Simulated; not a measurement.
# Ge8Lu8Au8, PBE: a self-consistent calculation at fixed positions

Program: an electronic-structure code (development build), plane waves with its own PAW datasets. The cell is strained, with displaced atoms. It was generated, and needn't be a real material.

## Input

Lengths are in Å, energies in eV and positions fractional. Keys for the starting density, mixing and convergence are left out.

```yaml
crystal:
  lattice:
    - [8.945452, 0.032603, 0.023468]
    - [-4.444491, 7.59511, 0.026514]
    - [0.019069, 0.035886, 7.17358]
  atoms:
    - { symbol: Ge, position: [0.180658, 0.30676, 0.283466] }
    - { symbol: Ge, position: [0.158815, 0.835781, 0.309426] }
    - { symbol: Ge, position: [0.632477, 0.338379, 0.284942] }
    - { symbol: Ge, position: [0.656976, 0.826525, 0.275412] }
    - { symbol: Ge, position: [0.327919, 0.172049, 0.800704] }
    - { symbol: Ge, position: [0.31562, 0.662069, 0.805946] }
    - { symbol: Ge, position: [0.816376, 0.165704, 0.818124] }
    - { symbol: Ge, position: [0.831113, 0.681731, 0.833177] }
    - { symbol: Lu, position: [0.002184, 0.99021, 0.992492] }
    - { symbol: Lu, position: [0.941286, 0.456893, 0.992645] }
    - { symbol: Lu, position: [0.486821, 0.006578, 0.991754] }
    - { symbol: Lu, position: [0.522247, 0.526804, 0.966745] }
    - { symbol: Lu, position: [0.974234, 0.005539, 0.510987] }
    - { symbol: Lu, position: [0.006399, 0.488901, 0.479518] }
    - { symbol: Lu, position: [0.475969, 0.012686, 0.488493] }
    - { symbol: Lu, position: [0.481894, 0.462163, 0.480169] }
    - { symbol: Au, position: [0.159433, 0.325886, 0.675455] }
    - { symbol: Au, position: [0.130884, 0.829055, 0.720601] }
    - { symbol: Au, position: [0.678609, 0.337866, 0.686367] }
    - { symbol: Au, position: [0.684193, 0.829665, 0.716023] }
    - { symbol: Au, position: [0.321164, 0.151409, 0.194327] }
    - { symbol: Au, position: [0.313432, 0.663133, 0.230824] }
    - { symbol: Au, position: [0.870837, 0.177657, 0.155377] }
    - { symbol: Au, position: [0.829245, 0.676467, 0.215382] }
kpoints:
  mp_grid: { grid: [3, 3, 3], shift: [0.5, 0.5, 0.5] }
magnetization:
  spin_polarized: false
scf:
  occupations: { method: cold, width: 0.0664 }
  lower_state_search: "off"
hamiltonian:
  pseudopotentials: { kind: paw }
  xc: pbe
basis:
  ecutwfc: 420
```

## Result

- Free energy: -257426.7595 eV per cell, -10726.1150 eV per atom (its zero depends on the PAW datasets)
- Energy extrapolated to zero smearing: -257426.7585 eV per cell
- Valence electrons: 464
- k-points at the start of the run: 14
- Spin: not polarised

Electrons near each atom are the smooth valence density's integral over a sphere (radii in Å: Ge 1.40, Lu 1.40, Au 1.40). The spheres may overlap, only waves up to 11 Å⁻¹ are summed, and the values aren't ionic charges.

| Atom | Electrons |
|---|---|
| Ge 1 | 13.24 |
| Ge 2 | 13.14 |
| Ge 3 | 13.21 |
| Ge 4 | 12.97 |
| Ge 5 | 13.09 |
| Ge 6 | 12.90 |
| Ge 7 | 13.30 |
| Ge 8 | 13.44 |
| Lu 9 | 23.06 |
| Lu 10 | 23.10 |
| Lu 11 | 22.82 |
| Lu 12 | 22.94 |
| Lu 13 | 22.94 |
| Lu 14 | 22.83 |
| Lu 15 | 22.81 |
| Lu 16 | 23.01 |
| Au 17 | 18.01 |
| Au 18 | 18.00 |
| Au 19 | 17.99 |
| Au 20 | 18.02 |
| Au 21 | 18.21 |
| Au 22 | 17.93 |
| Au 23 | 18.17 |
| Au 24 | 18.09 |

Long-wave Fourier components of the smooth valence density, as the integral over the cell of the density times exp(-iG·r), in electrons:

| h k l | d, Å | Re | Im |
|---|---|---|---|
| 1 0 0 | 7.737 | 8.50 | 4.04 |
| 1 -1 0 | 7.688 | 13.0 | -12.3 |
| 0 1 0 | 7.611 | 3.93 | -10.9 |
| 0 0 1 | 7.173 | 8.00 | 0.23 |
| 1 0 1 | 5.286 | -7.81 | 23.5 |
| 0 1 1 | 5.246 | 6.86 | 9.23 |
| 1 -1 -1 | 5.246 | 0.32 | -2.58 |
| 1 -1 1 | 5.243 | -2.56 | 0.86 |
| 1 0 -1 | 5.235 | 13.9 | 15.0 |
| 0 1 -1 | 5.194 | 8.24 | 2.91 |
| 2 -1 0 | 4.473 | -0.04 | 19.2 |
| 1 1 0 | 4.427 | 0.55 | -8.76 |
| 1 -2 0 | 4.400 | 2.63 | -12.4 |
| 2 0 0 | 3.868 | 51.2 | 19.2 |

This state isn't known to be the ground state.
